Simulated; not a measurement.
# F6HgPd, PBE: a self-consistent calculation at fixed positions

Program: an electronic-structure code (development build), plane waves with its own PAW datasets. The cell is a known structure type with other elements put in, then strained and with its atoms displaced. It was generated, and needn't be a real material.

## Input

Lengths are in Å, energies in eV and positions fractional. Keys for the starting density, mixing and convergence are left out.

```yaml
crystal:
  lattice:
    - [4.996064, 0.10813, -0.023976]
    - [-2.404389, 4.350254, 0.02443]
    - [-2.489456, 1.427606, 4.765956]
  atoms:
    - { symbol: F, position: [0.278431, 0.074904, 0.759159] }
    - { symbol: F, position: [0.913132, 0.375785, 0.753286] }
    - { symbol: F, position: [0.563191, 0.728008, 0.762417] }
    - { symbol: F, position: [0.784708, 0.915604, 0.241369] }
    - { symbol: F, position: [0.016781, 0.539491, 0.238134] }
    - { symbol: F, position: [0.416001, 0.293418, 0.230967] }
    - { symbol: Hg, position: [0.509798, 0.50508, 0.509416] }
    - { symbol: Pd, position: [0.995281, 0.013358, 0.005523] }
kpoints:
  mp_grid: { grid: [4, 4, 4], shift: [0.5, 0.5, 0.0] }
magnetization:
  spin_polarized: false
scf:
  occupations: { method: fermi_dirac }
  lower_state_search: "off"
hamiltonian:
  pseudopotentials: { kind: paw }
  xc: pbe
basis:
  ecutwfc: 420
```

## Result

- Free energy: -25627.9786 eV per cell, -3203.4973 eV per atom (its zero depends on the PAW datasets)
- Energy extrapolated to zero smearing: -25627.9575 eV per cell
- Valence electrons: 80
- k-points at the start of the run: 32
- Spin: not polarised

Electrons near each atom are the smooth valence density's integral over a sphere (radii in Å: F 0.96, Hg 1.40, Pd 1.40). The spheres may overlap, only waves up to 11 Å⁻¹ are summed, and the values aren't ionic charges.

| Atom | Electrons |
|---|---|
| F 1 | 6.65 |
| F 2 | 6.77 |
| F 3 | 6.65 |
| F 4 | 6.75 |
| F 5 | 6.61 |
| F 6 | 6.66 |
| Hg 7 | 18.80 |
| Pd 8 | 17.65 |

Long-wave Fourier components of the smooth valence density, as its integral over the cell times exp(-iG·r), in electrons:

| h k l | d, Å | Re | Im |
|---|---|---|---|
| 0 0 1 | 4.750 | 1.09 | 0.48 |
| 1 0 0 | 4.219 | -0.76 | 3.06 |
| 0 1 0 | 4.198 | -3.54 | -3.00 |
| 1 -1 -1 | 4.098 | 0.39 | 4.84 |
| 1 0 -1 | 3.768 | 24.3 | 4.22 |
| 0 1 1 | 3.754 | 26.9 | -0.49 |
| 1 -1 0 | 3.641 | 28.2 | 1.18 |
| 1 0 1 | 2.767 | 24.0 | -4.68 |
| 0 1 -1 | 2.761 | 22.2 | -2.56 |
| 1 -1 -2 | 2.749 | 21.5 | 2.88 |
| 1 1 0 | 2.578 | 7.96 | -3.86 |
| 2 -1 -1 | 2.496 | 8.49 | 2.53 |
| 1 -2 -1 | 2.483 | 3.25 | 4.79 |
| 1 0 -2 | 2.402 | -1.39 | -0.62 |

This state isn't known to be the ground state.
